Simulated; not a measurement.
# I6Er2, PBE +U: a self-consistent calculation at fixed positions

Program: an electronic-structure code (development build), plane waves with its own PAW datasets. The cell is a known structure type with other elements put in, at an estimated volume. It was generated, and needn't be a real material.

## Input

Lengths are in Å, energies in eV and positions fractional. Keys for the starting density, mixing and convergence are left out.

```yaml
crystal:
  lattice:
    - [4.29738341, 0.0, 0.0]
    - [2.1486922, -6.95275803, 0.0]
    - [0.0, 0.0, -9.92840423]
  atoms:
    - { symbol: I, position: [0.3571, 0.2858, 0.9354] }
    - { symbol: I, position: [0.6429, 0.7142, 0.4354] }
    - { symbol: I, position: [0.6429, 0.7142, 0.0646] }
    - { symbol: I, position: [0.3571, 0.2858, 0.5646] }
    - { symbol: I, position: [0.0812, 0.8376, 0.75] }
    - { symbol: I, position: [0.9188, 0.1624, 0.25] }
    - { symbol: Er, position: [0.7439, 0.5122, 0.75], spin: 3.0 }
    - { symbol: Er, position: [0.2561, 0.4878, 0.25], spin: -3.0 }
kpoints:
  mp_grid: { grid: [5, 3, 2], shift: [0.5, 0.5, 0.5] }
magnetization:
  spin_polarized: true
scf:
  occupations: { method: fermi_dirac }
hamiltonian:
  pseudopotentials: { kind: paw }
  xc: pbe
  hubbard:
    projectors: all-electron-ortho-atomic
    sites: [{ species: Er, l: f, u_eff: 4.26 }]
basis:
  ecutwfc: 420
```

## Result

- Free energy: -69260.9033 eV per cell, -8657.6129 eV per atom (its zero depends on the PAW datasets)
- Energy extrapolated to zero smearing: -69260.8297 eV per cell
- Valence electrons: 146
- k-points at the start of the run: 15 (the crystal's symmetry wasn't imposed)
- Spin: collinear
- Total spin moment of the cell: about 0.0 μB

Electrons near each atom are the smooth valence density's integral over a sphere (radii in Å: I 1.40, Er 1.40). The spheres may overlap, only waves up to 11 Å⁻¹ are summed, and the values aren't ionic charges. The spin moments are the program's own, from other spheres that don't overlap.

| Atom | Electrons | Spin moment, μB |
|---|---|---|
| I 1 | 15.09 | 0.01 |
| I 2 | 15.10 | -0.01 |
| I 3 | 15.09 | 0.00 |
| I 4 | 15.09 | 0.00 |
| I 5 | 15.10 | 0.00 |
| I 6 | 15.10 | 0.00 |
| Er 7 | 19.64 | 2.83 |
| Er 8 | 19.64 | -2.83 |

Long-wave Fourier components of the smooth valence density, as the integral over the cell of the density times exp(-iG·r), in electrons:

| h k l | d, Å | Re | Im |
|---|---|---|---|
| 0 1 0 | 6.953 | -37.0 | 0.00 |
| 0 1 1 | 5.695 | -5.34 | 0.00 |
| 0 1 -1 | 5.695 | 5.34 | 0.00 |
| 0 0 2 | 4.964 | -25.8 | 0.01 |
| 1 1 0 | 4.106 | -10.7 | 0.00 |
| 1 0 0 | 4.106 | -10.7 | 0.00 |
| 0 1 2 | 4.040 | 12.7 | -0.01 |
| 0 1 -2 | 4.040 | 12.7 | 0.01 |
| 1 1 1 | 3.794 | 5.80 | 0.00 |
| 1 1 -1 | 3.794 | -5.79 | 0.00 |
| 1 0 1 | 3.794 | -5.79 | 0.00 |
| 1 0 -1 | 3.794 | 5.79 | 0.00 |
| 0 2 0 | 3.476 | -20.2 | 0.00 |
| 0 2 1 | 3.281 | -22.3 | 0.00 |

This state isn't known to be the ground state. An open f shell has many self-consistent states, and a run often ends in a higher one.
